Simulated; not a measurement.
# RbCl6K2, r2SCAN: a self-consistent calculation at fixed positions

Program: an electronic-structure code (development build), plane waves with its own PAW datasets. The cell is a known structure type with other elements put in, at an estimated volume. It was generated, and needn't be a real material.

## Input

Lengths are in Å, energies in eV and positions fractional. Keys for the starting density, mixing and convergence are left out.

```yaml
crystal:
  lattice:
    - [0.0, 5.203934, 5.203934]
    - [5.203934, 0.0, 5.203934]
    - [5.203934, 5.203934, 0.0]
  atoms:
    - { symbol: Rb, position: [0.0, 0.0, 0.0] }
    - { symbol: Cl, position: [0.7601, 0.2399, 0.7601] }
    - { symbol: Cl, position: [0.7601, 0.2399, 0.2399] }
    - { symbol: Cl, position: [0.2399, 0.7601, 0.2399] }
    - { symbol: Cl, position: [0.2399, 0.7601, 0.7601] }
    - { symbol: Cl, position: [0.7601, 0.7601, 0.2399] }
    - { symbol: Cl, position: [0.2399, 0.2399, 0.7601] }
    - { symbol: K, position: [0.75, 0.75, 0.75] }
    - { symbol: K, position: [0.25, 0.25, 0.25] }
kpoints:
  mp_grid: { grid: [3, 3, 3], shift: [0.0, 0.0, 0.0] }
magnetization:
  spin_polarized: false
scf:
  occupations: { method: gaussian, width: 0.0291 }
  lower_state_search: "off"
hamiltonian:
  pseudopotentials: { kind: paw }
  xc: r2scan
basis:
  ecutwfc: 500
```

## Result

- Free energy: -12870.3091 eV per cell, -1430.0343 eV per atom (its zero depends on the PAW datasets)
- Energy extrapolated to zero smearing: -12870.3023 eV per cell
- Valence electrons: 69
- k-points at the start of the run: 4
- Spin: not polarised

Electrons near each atom are the smooth valence density's integral over a sphere (radii in Å: Rb 1.40, Cl 1.28, K 1.40). The spheres may overlap, only waves up to 11 Å⁻¹ are summed, and the values aren't ionic charges.

| Atom | Electrons |
|---|---|
| Rb 1 | 7.90 |
| Cl 2 | 6.12 |
| Cl 3 | 6.12 |
| Cl 4 | 6.12 |
| Cl 5 | 6.12 |
| Cl 6 | 6.12 |
| Cl 7 | 6.12 |
| K 8 | 7.76 |
| K 9 | 7.76 |

Long-wave Fourier components of the smooth valence density, as its integral over the cell times exp(-iG·r), in electrons:

| h k l | d, Å | Re | Im |
|---|---|---|---|
| 0 1 0 | 6.009 | 9.35 | 0.00 |
| 1 0 0 | 6.009 | 9.35 | 0.00 |
| 1 1 1 | 6.009 | 9.35 | 0.00 |
| 0 0 1 | 6.009 | 9.35 | 0.00 |
| 0 1 1 | 5.204 | 3.94 | 0.00 |
| 1 0 1 | 5.204 | 3.94 | 0.00 |
| 1 1 0 | 5.204 | 3.94 | 0.00 |
| 0 1 -1 | 3.680 | 8.06 | 0.00 |
| 1 0 -1 | 3.680 | 8.06 | 0.00 |
| 1 1 2 | 3.680 | 8.06 | 0.00 |
| 1 2 1 | 3.680 | 8.06 | 0.00 |
| 1 -1 0 | 3.680 | 8.06 | 0.00 |
| 2 1 1 | 3.680 | 8.06 | 0.00 |
| 0 2 1 | 3.138 | 3.85 | 0.00 |

This state isn't known to be the ground state.
